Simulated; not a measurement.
# Ti3S3, a composed functional: a self-consistent calculation at fixed positions

Program: an electronic-structure code (development build), plane waves with its own PAW datasets. The cell is a known structure type with other elements put in, at an estimated volume. It was generated, and needn't be a real material.

## Input

Lengths are in Å, energies in eV and positions fractional. Keys for the starting density, mixing and convergence are left out.

```yaml
crystal:
  lattice:
    - [5.870563, 0.0, 0.0]
    - [-2.628597, 5.249189, 0.0]
    - [0.61337, 0.993124, 3.072449]
  atoms:
    - { symbol: Ti, position: [0.0, 0.33, 0.0], spin: 1.0 }
    - { symbol: Ti, position: [0.67, 0.67, 0.33], spin: 1.0 }
    - { symbol: Ti, position: [0.33, 0.0, 0.0], spin: 1.0 }
    - { symbol: S, position: [0.27, 0.27, 0.43] }
    - { symbol: S, position: [0.73, 0.0, 0.7] }
    - { symbol: S, position: [0.0, 0.73, 0.7] }
kpoints:
  mp_grid: { grid: [2, 2, 4], shift: [0, 0, 0] }
magnetization:
  spin_polarized: true
scf:
  occupations: { method: fermi_dirac }
hamiltonian:
  pseudopotentials: { kind: paw }
  xc:
    exchange: pbe
    correlation: pbe
    exx: { coeff: 0.123, omega: 0.337 }
basis:
  ecutwfc: 420
```

## Result

The hybrid ran on the mesh above. Its free energy and density were then corrected to a 4×4×6 mesh, by adding the change that a PBE run showed between the two meshes.

- Free energy: -10211.0400 eV per cell, -1701.8400 eV per atom (its zero depends on the PAW datasets)
- Valence electrons: 54
- k-points at the start of the run: 9
- Spin: collinear, with every site's spin moment under 0.01 μB

Electrons near each atom are the smooth valence density's integral over a sphere (radii in Å: Ti 1.40, S 1.32). The spheres may overlap, only waves up to 11 Å⁻¹ are summed, and the values aren't ionic charges.

| Atom | Electrons |
|---|---|
| Ti 1 | 11.16 |
| Ti 2 | 11.16 |
| Ti 3 | 11.16 |
| S 4 | 5.75 |
| S 5 | 5.75 |
| S 6 | 5.75 |

Long-wave Fourier components of the smooth valence density, as its integral over the cell times exp(-iG·r), in electrons:

| h k l | d, Å | Re | Im |
|---|---|---|---|
| 1 -1 0 | 4.995 | 3.70 | 0.00 |
| 1 0 0 | 4.995 | 3.70 | 0.00 |
| 0 1 0 | 4.995 | 3.70 | 0.00 |
| 0 0 1 | 3.072 | 7.16 | -2.44 |
| 0 1 1 | 3.072 | 7.15 | -2.44 |
| 1 0 1 | 3.072 | 7.15 | -2.44 |
| 2 -1 0 | 2.884 | -13.6 | 12.8 |
| 1 1 0 | 2.884 | -13.6 | -12.8 |
| 1 -2 0 | 2.884 | -13.6 | -12.8 |
| 1 1 1 | 2.617 | -10.9 | -7.15 |
| 1 -1 -1 | 2.617 | -10.9 | 7.15 |
| 1 -1 1 | 2.617 | -10.9 | -7.15 |
| 2 -2 0 | 2.497 | -2.09 | 0.00 |
| 2 0 0 | 2.497 | -2.09 | 0.00 |

This state isn't known to be the ground state.
